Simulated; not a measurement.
# Co4O12Ba2Pr2, r2SCAN: a self-consistent calculation at fixed positions

Program: an electronic-structure code (development build), plane waves with its own PAW datasets. The cell is strained, with displaced atoms. It was generated, and needn't be a real material.

## Input

Lengths are in Å, energies in eV and positions fractional. Keys for the starting density, mixing and convergence are left out.

```yaml
crystal:
  lattice:
    - [7.902427, 0.016218, 0.102757]
    - [0.008109, 3.922854, 0.001544]
    - [0.100327, 0.003015, 7.829517]
  atoms:
    - { symbol: Co, position: [0.239536, 0.501075, 0.247716], spin: 3.0 }
    - { symbol: Co, position: [0.742331, 0.504582, 0.251959], spin: 3.0 }
    - { symbol: Co, position: [0.251968, 0.492427, 0.752958], spin: 3.0 }
    - { symbol: Co, position: [0.752285, 0.495217, 0.746692], spin: 3.0 }
    - { symbol: O, position: [0.252018, 0.003784, 0.220143], spin: 0.0 }
    - { symbol: O, position: [0.745179, 0.995769, 0.223709], spin: 0.0 }
    - { symbol: O, position: [0.997903, 0.507003, 0.216228], spin: 0.0 }
    - { symbol: O, position: [0.496026, 0.50498, 0.217497], spin: 0.0 }
    - { symbol: O, position: [0.251336, 0.999497, 0.778825], spin: 0.0 }
    - { symbol: O, position: [0.750755, 0.004504, 0.783504], spin: 0.0 }
    - { symbol: O, position: [0.00621, 0.497642, 0.772938], spin: 0.0 }
    - { symbol: O, position: [0.500804, 0.501882, 0.783586], spin: 0.0 }
    - { symbol: Ba, position: [0.006237, 0.00611, 0.996975], spin: 0.0 }
    - { symbol: Ba, position: [0.500938, 0.004281, 0.005859], spin: 0.0 }
    - { symbol: Pr, position: [0.003464, 0.992406, 0.504662], spin: 2.0 }
    - { symbol: Pr, position: [0.503631, 0.003002, 0.489648], spin: 2.0 }
    - { symbol: O, position: [0.248256, 0.492439, 0.004332], spin: 0.0 }
    - { symbol: O, position: [0.747026, 0.495287, 0.001832], spin: 0.0 }
    - { symbol: O, position: [0.248976, 0.499677, 0.501784], spin: 0.0 }
    - { symbol: O, position: [0.743877, 0.488619, 0.501856], spin: 0.0 }
kpoints:
  mp_grid: { grid: [3, 5, 3], shift: [0.5, 0.0, 0.5] }
magnetization:
  spin_polarized: true
scf:
  occupations: { method: methfessel_paxton, width: 0.0989 }
hamiltonian:
  pseudopotentials: { kind: paw }
  xc: r2scan
basis:
  ecutwfc: 500
```

## Result

- Free energy: -53182.1911 eV per cell, -2659.1096 eV per atom (its zero depends on the PAW datasets)
- Energy extrapolated to zero smearing: -53182.1940 eV per cell
- Valence electrons: 186
- k-points at the start of the run: 23
- Spin: collinear
- Total spin moment of the cell: about 12.0 μB

Electrons near each atom are the smooth valence density's integral over a sphere (radii in Å: Co 1.39, O 0.95, Ba 1.40, Pr 1.40). The spheres may overlap, only waves up to 11 Å⁻¹ are summed, and the values aren't ionic charges. The spin moments are the program's own, from other spheres that don't overlap.

| Atom | Electrons | Spin moment, μB |
|---|---|---|
| Co 1 | 17.24 | 1.75 |
| Co 2 | 17.16 | 1.81 |
| Co 3 | 17.21 | 1.80 |
| Co 4 | 17.11 | 1.86 |
| O 5 | 5.66 | -0.04 |
| O 6 | 5.65 | -0.03 |
| O 7 | 5.65 | -0.01 |
| O 8 | 5.66 | -0.03 |
| O 9 | 5.66 | -0.02 |
| O 10 | 5.64 | -0.03 |
| O 11 | 5.66 | 0.00 |
| O 12 | 5.63 | 0.01 |
| Ba 13 | 7.52 | 0.02 |
| Ba 14 | 7.54 | 0.02 |
| Pr 15 | 10.13 | 2.01 |
| Pr 16 | 10.15 | 2.01 |
| O 17 | 5.65 | 0.07 |
| O 18 | 5.62 | 0.04 |
| O 19 | 5.67 | 0.01 |
| O 20 | 5.69 | 0.03 |

Long-wave Fourier components of the smooth valence density, as the integral over the cell of the density times exp(-iG·r), in electrons:

| h k l | d, Å | Re | Im |
|---|---|---|---|
| 1 0 0 | 7.900 | -0.22 | -0.53 |
| 0 0 1 | 7.827 | 3.53 | -0.62 |
| 1 0 1 | 5.634 | -0.11 | 0.14 |
| 1 0 -1 | 5.490 | -0.37 | -2.56 |
| 2 0 0 | 3.950 | -50.1 | -4.45 |
| 0 1 0 | 3.923 | -50.2 | -1.22 |
| 0 0 2 | 3.914 | -47.5 | -0.61 |
| 2 0 1 | 3.564 | -7.46 | 0.03 |
| 1 0 2 | 3.544 | -0.68 | -1.39 |
| 1 1 0 | 3.519 | -0.69 | 0.41 |
| 0 1 1 | 3.508 | -2.42 | -0.76 |
| 1 -1 0 | 3.508 | 0.04 | -0.26 |
| 0 1 -1 | 3.506 | -6.40 | -0.15 |
| 2 0 -1 | 3.490 | -0.92 | 0.70 |

This state isn't known to be the ground state. An open f shell has many self-consistent states, and a run often ends in a higher one.
